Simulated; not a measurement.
# Li2PbCd, LDA: a self-consistent calculation at fixed positions

Program: an electronic-structure code (development build), plane waves with its own PAW datasets. The cell is strained, with displaced atoms. It was generated, and needn't be a real material.

## Input

Lengths are in Å, energies in eV and positions fractional. Keys for the starting density, mixing and convergence are left out.

```yaml
crystal:
  lattice:
    - [0.036996, 3.389004, 3.407087]
    - [3.439845, 0.063502, 3.380582]
    - [3.429318, 3.351972, 0.074029]
  atoms:
    - { symbol: Li, position: [0.225944, 0.235876, 0.284937] }
    - { symbol: Pb, position: [0.02294, 0.033604, 0.957063] }
    - { symbol: Cd, position: [0.78673, 0.691166, 0.79581] }
    - { symbol: Li, position: [0.528208, 0.546281, 0.429848] }
kpoints:
  mp_grid: { grid: [5, 5, 5], shift: [0.5, 0.5, 0.0] }
magnetization:
  spin_polarized: false
scf:
  occupations: { method: cold, width: 0.2317 }
  lower_state_search: "off"
hamiltonian:
  pseudopotentials: { kind: paw }
  xc: lda
basis:
  ecutwfc: 420
```

## Result

- Free energy: -20124.1296 eV per cell, -5031.0324 eV per atom (its zero depends on the PAW datasets)
- Energy extrapolated to zero smearing: -20124.1283 eV per cell
- Valence electrons: 40
- k-points at the start of the run: 63
- Spin: not polarised

Electrons near each atom are the smooth valence density's integral over a sphere (radii in Å: Li 1.40, Pb 1.40, Cd 1.40). The spheres may overlap, only waves up to 11 Å⁻¹ are summed, and the values aren't ionic charges.

| Atom | Electrons |
|---|---|
| Li 1 | 2.71 |
| Pb 2 | 12.26 |
| Cd 3 | 18.92 |
| Li 4 | 2.67 |

Long-wave Fourier components of the smooth valence density, as its integral over the cell times exp(-iG·r), in electrons:

| h k l | d, Å | Re | Im |
|---|---|---|---|
| 1 1 1 | 3.959 | 5.07 | -14.2 |
| 1 0 0 | 3.902 | 11.2 | 12.1 |
| 0 1 0 | 3.859 | 1.80 | 11.0 |
| 0 0 1 | 3.844 | 11.1 | 14.4 |
| 0 1 1 | 3.416 | -6.03 | -0.10 |
| 1 1 0 | 3.355 | -6.60 | -6.29 |
| 1 0 1 | 3.337 | -4.28 | 8.84 |
| 1 2 1 | 2.410 | 19.6 | 0.49 |
| 2 1 1 | 2.402 | 19.1 | -5.50 |
| 1 1 2 | 2.396 | 18.6 | -3.38 |
| 1 -1 0 | 2.378 | 17.9 | -5.63 |
| 1 0 -1 | 2.377 | 18.9 | -1.93 |
| 0 1 -1 | 2.332 | 16.0 | 3.60 |
| 1 2 2 | 2.070 | 3.42 | 7.74 |

This state isn't known to be the ground state.
